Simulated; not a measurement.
# Cd2Ge2Li4S8, r2SCAN: a self-consistent calculation at fixed positions

Program: an electronic-structure code (development build), plane waves with its own PAW datasets. The cell is strained, with displaced atoms. It was generated, and needn't be a real material.

## Input

Lengths are in Å, energies in eV and positions fractional. Keys for the starting density, mixing and convergence are left out.

```yaml
crystal:
  lattice:
    - [7.747106, 0.07016, 0.023333]
    - [0.062112, 6.999701, -0.067136]
    - [0.019206, -0.062422, 6.607628]
  atoms:
    - { symbol: Cd, position: [0.02055, 0.875855, 0.380087] }
    - { symbol: Cd, position: [0.485346, 0.150686, 0.9017] }
    - { symbol: Ge, position: [0.474721, 0.813773, 0.389773] }
    - { symbol: Ge, position: [0.982627, 0.1458, 0.890805] }
    - { symbol: Li, position: [0.747775, 0.709363, 0.861671] }
    - { symbol: Li, position: [0.768892, 0.354368, 0.391569] }
    - { symbol: Li, position: [0.252974, 0.672309, 0.9236] }
    - { symbol: Li, position: [0.239614, 0.313879, 0.344128] }
    - { symbol: S, position: [0.982643, 0.89381, 0.771459] }
    - { symbol: S, position: [0.502826, 0.138466, 0.216344] }
    - { symbol: S, position: [0.733536, 0.670568, 0.258444] }
    - { symbol: S, position: [0.773607, 0.306161, 0.758602] }
    - { symbol: S, position: [0.256644, 0.676693, 0.265174] }
    - { symbol: S, position: [0.242736, 0.31094, 0.744725] }
    - { symbol: S, position: [0.492006, 0.811206, 0.783] }
    - { symbol: S, position: [0.005261, 0.182502, 0.245368] }
kpoints:
  mp_grid: { grid: [3, 3, 3], shift: [0.0, 0.0, 0.0] }
magnetization:
  spin_polarized: false
scf:
  occupations: { method: fermi_dirac }
  lower_state_search: "off"
hamiltonian:
  pseudopotentials: { kind: paw }
  xc: r2scan
basis:
  ecutwfc: 500
```

## Result

- Free energy: -33220.3414 eV per cell, -2076.2713 eV per atom (its zero depends on the PAW datasets)
- Energy extrapolated to zero smearing: -33220.3407 eV per cell
- Valence electrons: 128
- k-points at the start of the run: 14
- Spin: not polarised

Electrons near each atom are the smooth valence density's integral over a sphere (radii in Å: Cd 1.40, Ge 1.40, Li 1.40, S 1.32). The spheres may overlap, only waves up to 11 Å⁻¹ are summed, and the values aren't ionic charges.

| Atom | Electrons |
|---|---|
| Cd 1 | 18.82 |
| Cd 2 | 19.12 |
| Ge 3 | 12.88 |
| Ge 4 | 13.55 |
| Li 5 | 2.93 |
| Li 6 | 2.76 |
| Li 7 | 2.83 |
| Li 8 | 2.92 |
| S 9 | 5.73 |
| S 10 | 5.55 |
| S 11 | 5.26 |
| S 12 | 5.42 |
| S 13 | 5.54 |
| S 14 | 5.29 |
| S 15 | 5.32 |
| S 16 | 5.47 |

Long-wave Fourier components of the smooth valence density, as the integral over the cell of the density times exp(-iG·r), in electrons:

| h k l | d, Å | Re | Im |
|---|---|---|---|
| 1 0 0 | 7.746 | 0.54 | -4.54 |
| 0 1 0 | 6.998 | 35.0 | -1.35 |
| 0 0 1 | 6.607 | 4.47 | -2.45 |
| 1 1 0 | 5.240 | 7.68 | -0.61 |
| 1 -1 0 | 5.147 | 2.92 | -3.67 |
| 1 0 1 | 5.042 | -13.5 | -2.98 |
| 1 0 -1 | 5.011 | -5.53 | 7.56 |
| 0 1 -1 | 4.851 | -21.8 | -30.6 |
| 0 1 1 | 4.759 | 28.2 | -28.3 |
| 1 1 -1 | 4.126 | -7.32 | 12.2 |
| 1 -1 1 | 4.096 | -7.22 | -2.99 |
| 1 1 1 | 4.085 | -11.9 | -0.25 |
| 1 -1 -1 | 4.025 | -3.16 | 0.36 |
| 2 0 0 | 3.873 | 42.3 | 5.93 |

This state isn't known to be the ground state.
